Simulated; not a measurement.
# K2NaAlF6, PBE: a self-consistent calculation at fixed positions

Program: an electronic-structure code (development build), plane waves with its own PAW datasets. The cell matches entry 9009341 of the Crystallography Open Database, at 1.028 times its volume per atom.

## Input

Lengths are in Å, energies in eV and positions fractional. Keys for the starting density, mixing and convergence are left out.

```yaml
crystal:
  lattice:
    - [0.0, 4.094958, 4.094958]
    - [4.094958, 0.0, 4.094958]
    - [4.094958, 4.094958, 0.0]
  atoms:
    - { symbol: K, position: [0.25, 0.25, 0.25] }
    - { symbol: K, position: [0.75, 0.75, 0.75] }
    - { symbol: Na, position: [0.5, 0.5, 0.5] }
    - { symbol: Al, position: [0.0, 0.0, 0.0] }
    - { symbol: F, position: [0.7775, 0.2225, 0.2225] }
    - { symbol: F, position: [0.2225, 0.7775, 0.2225] }
    - { symbol: F, position: [0.2225, 0.7775, 0.7775] }
    - { symbol: F, position: [0.7775, 0.2225, 0.7775] }
    - { symbol: F, position: [0.2225, 0.2225, 0.7775] }
    - { symbol: F, position: [0.7775, 0.7775, 0.2225] }
kpoints:
  mp_grid: { grid: [4, 4, 4], shift: [0.0, 0.0, 0.0] }
magnetization:
  spin_polarized: false
scf:
  occupations: { method: fermi_dirac }
  lower_state_search: "off"
hamiltonian:
  pseudopotentials: { kind: paw }
  xc: pbe
basis:
  ecutwfc: 420
```

## Result

- Free energy: -9964.8176 eV per cell, -996.4818 eV per atom (its zero depends on the PAW datasets)
- Energy extrapolated to zero smearing: -9964.8176 eV per cell
- Valence electrons: 72
- k-points at the start of the run: 8
- Spin: not polarised

Electrons near each atom are the smooth valence density's integral over a sphere (radii in Å: K 1.40, Na 1.40, Al 1.40, F 0.96). The spheres may overlap, only waves up to 11 Å⁻¹ are summed, and the values aren't ionic charges.

| Atom | Electrons |
|---|---|
| K 1 | 7.83 |
| K 2 | 7.83 |
| Na 3 | 8.46 |
| Al 4 | 4.53 |
| F 5 | 6.77 |
| F 6 | 6.77 |
| F 7 | 6.77 |
| F 8 | 6.77 |
| F 9 | 6.77 |
| F 10 | 6.77 |

Long-wave Fourier components of the smooth valence density, as its integral over the cell times exp(-iG·r), in electrons:

| h k l | d, Å | Re | Im |
|---|---|---|---|
| 0 0 1 | 4.729 | 0.30 | 0.00 |
| 0 1 0 | 4.729 | 0.30 | 0.00 |
| 1 0 0 | 4.729 | 0.30 | 0.00 |
| 1 1 1 | 4.729 | 0.30 | 0.00 |
| 0 1 1 | 4.095 | 9.01 | 0.00 |
| 1 0 1 | 4.095 | 9.01 | 0.00 |
| 1 1 0 | 4.095 | 9.01 | 0.00 |
| 0 1 -1 | 2.896 | 7.11 | 0.00 |
| 1 0 -1 | 2.896 | 7.11 | 0.00 |
| 1 1 2 | 2.896 | 7.11 | 0.00 |
| 1 2 1 | 2.896 | 7.11 | 0.00 |
| 1 -1 0 | 2.896 | 7.11 | 0.00 |
| 2 1 1 | 2.896 | 7.11 | 0.00 |
| 0 1 2 | 2.469 | -7.48 | 0.00 |

This state isn't known to be the ground state.
